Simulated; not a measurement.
# HfF6Rb2, a composed functional: a self-consistent calculation at fixed positions

Program: an electronic-structure code (development build), plane waves with its own PAW datasets. The cell is a slab in vacuum. It was generated, and needn't be a real material.

## Input

Lengths are in Å, energies in eV and positions fractional. Keys for the starting density, mixing and convergence are left out.

```yaml
crystal:
  lattice:
    - [6.116425, 0.0, 0.0]
    - [-0.004087, -4.79808, 0.0]
    - [0.0, 0.0, 15.409665]
  atoms:
    - { symbol: Hf, position: [0.771287, 0.004035, 0.169614] }
    - { symbol: F, position: [0.982244, 0.203711, 0.111773] }
    - { symbol: F, position: [0.725003, 0.205114, 0.279365] }
    - { symbol: F, position: [0.520882, 0.208675, 0.117694] }
    - { symbol: F, position: [0.494213, 0.794618, 0.230339] }
    - { symbol: F, position: [0.99243, 0.794255, 0.223064] }
    - { symbol: F, position: [0.745513, 0.777788, 0.048245] }
    - { symbol: Rb, position: [0.260721, 0.690719, 0.05879] }
    - { symbol: Rb, position: [0.241604, 0.305119, 0.287129] }
kpoints:
  mp_grid: { grid: [3, 4, 1], shift: [0.5, 0.0, 0.0] }
magnetization:
  spin_polarized: false
scf:
  occupations: { method: fermi_dirac }
  lower_state_search: "off"
hamiltonian:
  pseudopotentials: { kind: paw }
  xc: { exchange: { slater: 0.36, pbe: 0.64 }, correlation: lda }
basis:
  ecutwfc: 420
```

## Result

- Free energy: -27073.5543 eV per cell, -3008.1727 eV per atom (its zero depends on the PAW datasets)
- Energy extrapolated to zero smearing: -27073.5543 eV per cell
- Valence electrons: 86
- k-points at the start of the run: 7
- Spin: not polarised

Electrons near each atom are the smooth valence density's integral over a sphere (radii in Å: Hf 1.40, F 0.96, Rb 1.40). The spheres may overlap, only waves up to 11 Å⁻¹ are summed, and the values aren't ionic charges.

| Atom | Electrons |
|---|---|
| Hf 1 | 24.84 |
| F 2 | 6.81 |
| F 3 | 6.74 |
| F 4 | 6.75 |
| F 5 | 6.70 |
| F 6 | 6.80 |
| F 7 | 6.68 |
| Rb 8 | 7.43 |
| Rb 9 | 7.43 |

Long-wave Fourier components of the smooth valence density, as its integral over the cell times exp(-iG·r), in electrons:

| h k l | d, Å | Re | Im |
|---|---|---|---|
| 0 0 1 | 15.410 | 36.3 | -65.7 |
| 0 0 2 | 7.705 | -26.0 | -40.9 |
| 1 0 0 | 6.116 | 1.51 | 23.8 |
| 1 0 1 | 5.685 | 21.3 | 11.1 |
| 1 0 -1 | 5.685 | -18.5 | 13.7 |
| 0 0 3 | 5.137 | -19.9 | 1.78 |
| 0 1 0 | 4.798 | 27.0 | -0.35 |
| 1 0 2 | 4.790 | 18.8 | -13.3 |
| 1 0 -2 | 4.790 | -19.9 | -7.94 |
| 0 1 1 | 4.581 | 8.38 | -17.4 |
| 0 1 -1 | 4.581 | 16.5 | 29.6 |
| 0 1 2 | 4.073 | -11.4 | -14.3 |
| 0 1 -2 | 4.073 | -16.9 | 27.4 |
| 1 0 3 | 3.933 | -4.30 | -20.2 |

This state isn't known to be the ground state.
